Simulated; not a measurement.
# Ho2C4, r2SCAN +U: a self-consistent calculation at fixed positions

Program: an electronic-structure code (development build), plane waves with its own PAW datasets. The cell is strained, with displaced atoms. It was generated, and needn't be a real material.

## Input

Lengths are in Å, energies in eV and positions fractional. Keys for the starting density, mixing and convergence are left out.

```yaml
crystal:
  lattice:
    - [-1.915615, 5.385331, 2.88693]
    - [3.635781, -0.067982, 0.005035]
    - [1.77965, 1.788803, -2.956275]
  atoms:
    - { symbol: Ho, position: [0.992625, 0.012666, 0.018118], spin: 4.0 }
    - { symbol: Ho, position: [0.498789, 0.997657, 0.527394], spin: -4.0 }
    - { symbol: C, position: [0.201065, 0.431542, 0.367662] }
    - { symbol: C, position: [0.699779, 0.393091, 0.908832] }
    - { symbol: C, position: [0.298583, 0.634045, 0.071924] }
    - { symbol: C, position: [0.796609, 0.584497, 0.606459] }
kpoints:
  mp_grid: { grid: [3, 6, 5], shift: [0.5, 0.0, 0.0] }
magnetization:
  spin_polarized: true
scf:
  occupations: { method: fermi_dirac }
hamiltonian:
  pseudopotentials: { kind: paw }
  xc: r2scan
  hubbard:
    projectors: all-electron-ortho-atomic
    sites: [{ species: Ho, l: f, u_eff: 6.64 }]
basis:
  ecutwfc: 500
```

## Result

- Free energy: -23670.4246 eV per cell, -3945.0708 eV per atom (its zero depends on the PAW datasets)
- Energy extrapolated to zero smearing: -23670.3967 eV per cell
- Valence electrons: 58
- k-points at the start of the run: 46
- Spin: collinear
- Total spin moment of the cell: about 0.0 μB

Electrons near each atom are the smooth valence density's integral over a sphere (radii in Å: Ho 1.40, C 1.06). The spheres may overlap, only waves up to 11 Å⁻¹ are summed, and the values aren't ionic charges. The spin moments are the program's own, from other spheres that don't overlap.

| Atom | Electrons | Spin moment, μB |
|---|---|---|
| Ho 1 | 18.90 | 3.99 |
| Ho 2 | 18.98 | -3.97 |
| C 3 | 4.65 | -0.01 |
| C 4 | 4.63 | 0.01 |
| C 5 | 4.70 | 0.01 |
| C 6 | 4.64 | -0.01 |

Long-wave Fourier components of the smooth valence density, as the integral over the cell of the density times exp(-iG·r), in electrons:

| h k l | d, Å | Re | Im |
|---|---|---|---|
| 1 0 0 | 6.070 | -0.09 | 0.72 |
| 0 0 1 | 3.469 | 0.87 | 0.79 |
| 1 -1 0 | 3.179 | -1.45 | 1.72 |
| 0 1 0 | 3.095 | 19.4 | -0.36 |
| 1 -1 -1 | 3.088 | 18.8 | 5.49 |
| 1 0 1 | 3.088 | 19.3 | -3.80 |
| 0 1 1 | 3.087 | 0.08 | -0.39 |
| 2 0 0 | 3.035 | 19.0 | 1.35 |
| 1 0 -1 | 2.941 | 28.5 | 4.27 |
| 2 -1 0 | 2.601 | 32.3 | 2.74 |
| 2 -1 -1 | 2.507 | -0.35 | 1.46 |
| 1 1 1 | 2.505 | 31.0 | -3.37 |
| 1 1 0 | 2.468 | 0.64 | -0.79 |
| 2 0 1 | 2.351 | -0.63 | 1.47 |

This state isn't known to be the ground state. An open f shell has many self-consistent states, and a run often ends in a higher one.
